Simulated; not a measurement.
# LuKS2, a composed functional: a self-consistent calculation at fixed positions

Program: an electronic-structure code (development build), plane waves with its own PAW datasets. The cell matches entry 2105802 of the Crystallography Open Database, at 1.019 times its volume per atom.

## Input

Lengths are in Å, energies in eV and positions fractional. Keys for the starting density, mixing and convergence are left out.

```yaml
crystal:
  lattice:
    - [3.973745, 0.0, 0.0]
    - [-1.986872, 3.441369, 0.0]
    - [-1.986872, 1.147123, 7.336011]
  atoms:
    - { symbol: Lu, position: [0.5, 0.5, 0.5] }
    - { symbol: K, position: [0.0, 0.0, 0.0] }
    - { symbol: S, position: [0.23369, 0.76631, 0.70107] }
    - { symbol: S, position: [0.76631, 0.23369, 0.29893] }
kpoints:
  mp_grid: { grid: [3, 3, 2], shift: [0, 0, 0] }
magnetization:
  spin_polarized: false
scf:
  occupations: { method: fermi_dirac, width: 0.0509 }
hamiltonian:
  pseudopotentials: { kind: paw }
  xc: { preset: r2scan0, exx: 0.328 }
basis:
  ecutwfc: 500
```

## Result

The hybrid ran on the mesh above. Its free energy and density were then corrected to a 5×5×3 mesh, by adding the change that an r2SCAN run showed between the two meshes.

- Free energy: -18099.9133 eV per cell, -4524.9783 eV per atom (its zero depends on the PAW datasets)
- Valence electrons: 46
- k-points at the start of the run: 8
- Spin: not polarised

Electrons near each atom are the smooth valence density's integral over a sphere (radii in Å: Lu 1.40, K 1.40, S 1.32). The spheres may overlap, only waves up to 11 Å⁻¹ are summed, and the values aren't ionic charges.

| Atom | Electrons |
|---|---|
| Lu 1 | 22.73 |
| K 2 | 7.86 |
| S 3 | 5.45 |
| S 4 | 5.45 |

Long-wave Fourier components of the smooth valence density, as its integral over the cell times exp(-iG·r), in electrons:

| h k l | d, Å | Re | Im |
|---|---|---|---|
| 0 0 1 | 7.336 | -18.3 | 0.00 |
| 0 0 2 | 3.668 | 18.9 | 0.00 |
| 0 1 0 | 3.400 | -12.0 | 0.00 |
| 1 -1 -1 | 3.400 | -12.0 | 0.00 |
| 1 0 0 | 3.400 | -12.0 | 0.00 |
| 0 1 1 | 3.284 | 17.3 | 0.00 |
| 1 0 -1 | 3.284 | 17.3 | 0.00 |
| 1 -1 0 | 3.284 | 17.3 | 0.00 |
| 0 1 -1 | 2.918 | 26.5 | 0.00 |
| 1 -1 -2 | 2.918 | 26.5 | 0.00 |
| 1 0 1 | 2.918 | 26.5 | 0.00 |
| 0 1 2 | 2.711 | -9.39 | 0.00 |
| 1 0 -2 | 2.711 | -9.39 | 0.00 |
| 1 -1 1 | 2.711 | -9.39 | 0.00 |

This state isn't known to be the ground state.
